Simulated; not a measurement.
# Ho2Lu2O8, PBE: a self-consistent calculation at fixed positions

Program: an electronic-structure code (development build), plane waves with its own PAW datasets. The cell is a known structure type with other elements put in, then strained and with its atoms displaced. It was generated, and needn't be a real material.

## Input

Lengths are in Å, energies in eV and positions fractional. Keys for the starting density, mixing and convergence are left out.

```yaml
crystal:
  lattice:
    - [5.34872, 0.035359, -0.014211]
    - [0.037716, 5.734771, -0.050629]
    - [-0.63948, -0.053022, 5.480112]
  atoms:
    - { symbol: Ho, position: [0.525106, 0.736406, 0.25051] }
    - { symbol: Ho, position: [0.508004, 0.262829, 0.783984] }
    - { symbol: Lu, position: [0.995566, 0.183138, 0.257928] }
    - { symbol: Lu, position: [0.974498, 0.81951, 0.748903] }
    - { symbol: O, position: [0.234279, 0.416344, 0.396665] }
    - { symbol: O, position: [0.760127, 0.431778, 0.090623] }
    - { symbol: O, position: [0.738649, 0.583632, 0.589194] }
    - { symbol: O, position: [0.265678, 0.570143, 0.909275] }
    - { symbol: O, position: [0.228792, 0.06427, 0.963317] }
    - { symbol: O, position: [0.764676, 0.057284, 0.505014] }
    - { symbol: O, position: [0.761862, 0.912872, 0.991117] }
    - { symbol: O, position: [0.242244, 0.937457, 0.486238] }
kpoints:
  mp_grid: { grid: [4, 3, 4], shift: [0.0, 0.5, 0.5] }
magnetization:
  spin_polarized: false
scf:
  occupations: { method: fermi_dirac }
  lower_state_search: "off"
hamiltonian:
  pseudopotentials: { kind: paw }
  xc: pbe
basis:
  ecutwfc: 420
```

## Result

- Free energy: -56646.6823 eV per cell, -4720.5569 eV per atom (its zero depends on the PAW datasets)
- Energy extrapolated to zero smearing: -56645.9680 eV per cell
- Valence electrons: 140
- k-points at the start of the run: 24
- Spin: not polarised

Electrons near each atom are the smooth valence density's integral over a sphere (radii in Å: Ho 1.40, Lu 1.40, O 0.95). The spheres may overlap, only waves up to 11 Å⁻¹ are summed, and the values aren't ionic charges.

| Atom | Electrons |
|---|---|
| Ho 1 | 18.83 |
| Ho 2 | 18.83 |
| Lu 3 | 23.51 |
| Lu 4 | 23.63 |
| O 5 | 5.56 |
| O 6 | 5.61 |
| O 7 | 5.61 |
| O 8 | 5.51 |
| O 9 | 5.61 |
| O 10 | 5.67 |
| O 11 | 5.72 |
| O 12 | 5.55 |

Long-wave Fourier components of the smooth valence density, as its integral over the cell times exp(-iG·r), in electrons:

| h k l | d, Å | Re | Im |
|---|---|---|---|
| 0 1 0 | 5.734 | 15.8 | 0.80 |
| 0 0 1 | 5.478 | 2.55 | 0.51 |
| 1 0 0 | 5.311 | 9.77 | 7.76 |
| 1 0 -1 | 4.061 | -3.45 | 0.85 |
| 0 1 -1 | 3.996 | 7.67 | -3.99 |
| 0 1 1 | 3.926 | -11.3 | -0.31 |
| 1 1 0 | 3.918 | 14.6 | -0.14 |
| 1 -1 0 | 3.875 | 26.0 | 2.10 |
| 1 0 1 | 3.606 | -5.00 | -0.80 |
| 1 1 -1 | 3.348 | 61.9 | 3.35 |
| 1 -1 -1 | 3.281 | -58.9 | -5.57 |
| 1 -1 1 | 3.058 | 57.8 | -2.18 |
| 1 1 1 | 3.046 | -58.9 | 3.92 |
| 0 2 0 | 2.867 | -26.3 | 1.13 |

This state isn't known to be the ground state.
